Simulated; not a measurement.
# Si8Os6Sc2, a composed functional: a self-consistent calculation at fixed positions

Program: an electronic-structure code (development build), plane waves with its own PAW datasets. The cell is a known structure type with other elements put in, at an estimated volume. It was generated, and needn't be a real material.

## Input

Lengths are in Å, energies in eV and positions fractional. Keys for the starting density, mixing and convergence are left out.

```yaml
crystal:
  lattice:
    - [3.314341, 0.0, 0.0]
    - [1.65717, -6.626322, 0.0]
    - [0.0, 0.0, -11.030577]
  atoms:
    - { symbol: Si, position: [0.646, 0.708, 0.75] }
    - { symbol: Si, position: [0.354, 0.292, 0.25] }
    - { symbol: Os, position: [0.2014, 0.5972, 0.3918] }
    - { symbol: Os, position: [0.7986, 0.4028, 0.8918] }
    - { symbol: Os, position: [0.7986, 0.4028, 0.6082] }
    - { symbol: Os, position: [0.2014, 0.5972, 0.1082] }
    - { symbol: Si, position: [0.368, 0.264, 0.75] }
    - { symbol: Si, position: [0.632, 0.736, 0.25] }
    - { symbol: Sc, position: [0.5, 0.0, 0.0] }
    - { symbol: Sc, position: [0.5, 0.0, 0.5] }
    - { symbol: Si, position: [0.153, 0.694, 0.892] }
    - { symbol: Si, position: [0.847, 0.306, 0.392] }
    - { symbol: Si, position: [0.847, 0.306, 0.108] }
    - { symbol: Si, position: [0.153, 0.694, 0.608] }
    - { symbol: Os, position: [0.0106, 0.9788, 0.75] }
    - { symbol: Os, position: [0.9894, 0.0212, 0.25] }
kpoints:
  mp_grid: { grid: [6, 3, 2], shift: [0.5, 0.0, 0.5] }
magnetization:
  spin_polarized: false
scf:
  occupations: { method: fermi_dirac }
  lower_state_search: "off"
hamiltonian:
  pseudopotentials: { kind: paw }
  xc: { exchange: r2scan, correlation: pbe }
basis:
  ecutwfc: 500
```

## Result

- Free energy: -77768.6028 eV per cell, -4860.5377 eV per atom (its zero depends on the PAW datasets)
- Energy extrapolated to zero smearing: -77768.3587 eV per cell
- Valence electrons: 150
- k-points at the start of the run: 9
- Spin: not polarised

Electrons near each atom are the smooth valence density's integral over a sphere (radii in Å: Si 1.40, Os 1.40, Sc 1.40). The spheres may overlap, only waves up to 11 Å⁻¹ are summed, and the values aren't ionic charges.

| Atom | Electrons |
|---|---|
| Si 1 | 4.45 |
| Si 2 | 4.45 |
| Os 3 | 15.01 |
| Os 4 | 15.01 |
| Os 5 | 15.01 |
| Os 6 | 15.01 |
| Si 7 | 4.01 |
| Si 8 | 4.01 |
| Sc 9 | 9.39 |
| Sc 10 | 9.39 |
| Si 11 | 4.12 |
| Si 12 | 4.12 |
| Si 13 | 4.12 |
| Si 14 | 4.12 |
| Os 15 | 15.12 |
| Os 16 | 15.12 |

Long-wave Fourier components of the smooth valence density, as its integral over the cell times exp(-iG·r), in electrons:

| h k l | d, Å | Re | Im |
|---|---|---|---|
| 0 1 0 | 6.626 | -5.64 | 0.00 |
| 0 1 1 | 5.680 | 9.52 | 0.00 |
| 0 1 -1 | 5.680 | -9.52 | 0.00 |
| 0 0 2 | 5.515 | -6.26 | 0.00 |
| 0 1 2 | 4.239 | -15.1 | 0.00 |
| 0 1 -2 | 4.239 | -15.1 | 0.00 |
| 0 2 0 | 3.313 | 37.3 | 0.00 |
| 1 0 0 | 3.215 | 17.8 | 0.00 |
| 1 1 0 | 3.215 | 17.8 | 0.00 |
| 0 1 3 | 3.215 | 18.3 | 0.00 |
| 0 1 -3 | 3.215 | -18.3 | 0.00 |
| 0 2 1 | 3.173 | -25.2 | 0.00 |
| 0 2 -1 | 3.173 | 25.2 | 0.00 |
| 1 0 1 | 3.087 | -19.0 | 0.00 |

This state isn't known to be the ground state.
